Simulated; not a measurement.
# Zr8O15, r2SCAN: a self-consistent calculation at fixed positions

Program: an electronic-structure code (development build), plane waves with its own PAW datasets. The cell is a crystal's, with a point defect. It was generated, and needn't be a real material.

## Input

Lengths are in Å, energies in eV and positions fractional. Keys for the starting density, mixing and convergence are left out.

```yaml
crystal:
  lattice:
    - [0.0, 5.04651269, 5.04651269]
    - [5.04651269, 0.0, 5.04651269]
    - [5.04651269, 5.04651269, 0.0]
  atoms:
    - { symbol: Zr, position: [0.007027199, 0.007027199, 0.007027199] }
    - { symbol: Zr, position: [0.007027199, 0.007027199, 0.478918404] }
    - { symbol: Zr, position: [0.007027199, 0.478918404, 0.007027199] }
    - { symbol: Zr, position: [0.0, 0.5, 0.5] }
    - { symbol: Zr, position: [0.478918404, 0.007027199, 0.007027199] }
    - { symbol: Zr, position: [0.5, 0.0, 0.5] }
    - { symbol: Zr, position: [0.5, 0.5, 0.0] }
    - { symbol: Zr, position: [0.5, 0.5, 0.5] }
    - { symbol: O, position: [0.125, 0.125, 0.125] }
    - { symbol: O, position: [0.125, 0.125, 0.625] }
    - { symbol: O, position: [0.125, 0.625, 0.125] }
    - { symbol: O, position: [0.125, 0.625, 0.625] }
    - { symbol: O, position: [0.625, 0.125, 0.125] }
    - { symbol: O, position: [0.625, 0.125, 0.625] }
    - { symbol: O, position: [0.625, 0.625, 0.125] }
    - { symbol: O, position: [0.625, 0.625, 0.625] }
    - { symbol: O, position: [0.375, 0.375, 0.375] }
    - { symbol: O, position: [0.375, 0.375, 0.875] }
    - { symbol: O, position: [0.375, 0.875, 0.375] }
    - { symbol: O, position: [0.375, 0.875, 0.875] }
    - { symbol: O, position: [0.875, 0.375, 0.375] }
    - { symbol: O, position: [0.875, 0.375, 0.875] }
    - { symbol: O, position: [0.875, 0.875, 0.375] }
kpoints:
  mp_grid: { grid: [3, 3, 3], shift: [0.0, 0.0, 0.0] }
magnetization:
  spin_polarized: true
  initial_magnetization: 1.0
scf:
  occupations: { method: fermi_dirac, width: 0.0116 }
hamiltonian:
  pseudopotentials: { kind: paw }
  xc: r2scan
basis:
  ecutwfc: 500
total_charge: 1
```

## Result

- Free energy: -42146.6518 eV per cell, -1832.4631 eV per atom (its zero depends on the PAW datasets)
- Energy extrapolated to zero smearing: -42146.6518 eV per cell
- Valence electrons: 185
- k-points at the start of the run: 4
- Spin: collinear
- Total spin moment of the cell: about 1.0 μB

Electrons near each atom are the smooth valence density's integral over a sphere (radii in Å: Zr 1.40, O 0.95). The spheres may overlap, only waves up to 11 Å⁻¹ are summed, and the values aren't ionic charges. The spin moments are the program's own, from other spheres that don't overlap.

| Atom | Electrons | Spin moment, μB |
|---|---|---|
| Zr 1 | 10.19 | 0.04 |
| Zr 2 | 10.19 | 0.04 |
| Zr 3 | 10.19 | 0.04 |
| Zr 4 | 10.16 | 0.00 |
| Zr 5 | 10.19 | 0.04 |
| Zr 6 | 10.16 | 0.00 |
| Zr 7 | 10.16 | 0.00 |
| Zr 8 | 10.16 | 0.00 |
| O 9 | 5.97 | 0.03 |
| O 10 | 5.82 | 0.02 |
| O 11 | 5.82 | 0.02 |
| O 12 | 5.82 | 0.02 |
| O 13 | 5.82 | 0.02 |
| O 14 | 5.82 | 0.02 |
| O 15 | 5.82 | 0.02 |
| O 16 | 5.85 | 0.00 |
| O 17 | 5.85 | 0.01 |
| O 18 | 5.86 | 0.00 |
| O 19 | 5.86 | 0.00 |
| O 20 | 5.86 | 0.00 |
| O 21 | 5.86 | 0.00 |
| O 22 | 5.86 | 0.00 |
| O 23 | 5.86 | 0.00 |

Long-wave Fourier components of the smooth valence density, as its integral over the cell times exp(-iG·r), in electrons:

| h k l | d, Å | Re | Im |
|---|---|---|---|
| 0 0 1 | 5.827 | -3.97 | -6.42 |
| 0 1 0 | 5.827 | -3.97 | -6.42 |
| 1 0 0 | 5.827 | -3.97 | -6.42 |
| 1 1 1 | 5.827 | 3.97 | -6.42 |
| 0 1 1 | 5.046 | 0.00 | -8.52 |
| 1 0 1 | 5.046 | 0.00 | -8.52 |
| 1 1 0 | 5.046 | 0.00 | -8.52 |
| 0 1 -1 | 3.568 | -4.79 | 0.00 |
| 1 0 -1 | 3.568 | -4.79 | 0.00 |
| 1 1 2 | 3.568 | 4.79 | 0.00 |
| 1 2 1 | 3.568 | 4.79 | 0.00 |
| 1 -1 0 | 3.568 | -4.79 | 0.00 |
| 2 1 1 | 3.568 | 4.79 | 0.00 |
| 0 1 2 | 3.043 | 3.03 | -3.77 |

This state isn't known to be the ground state.
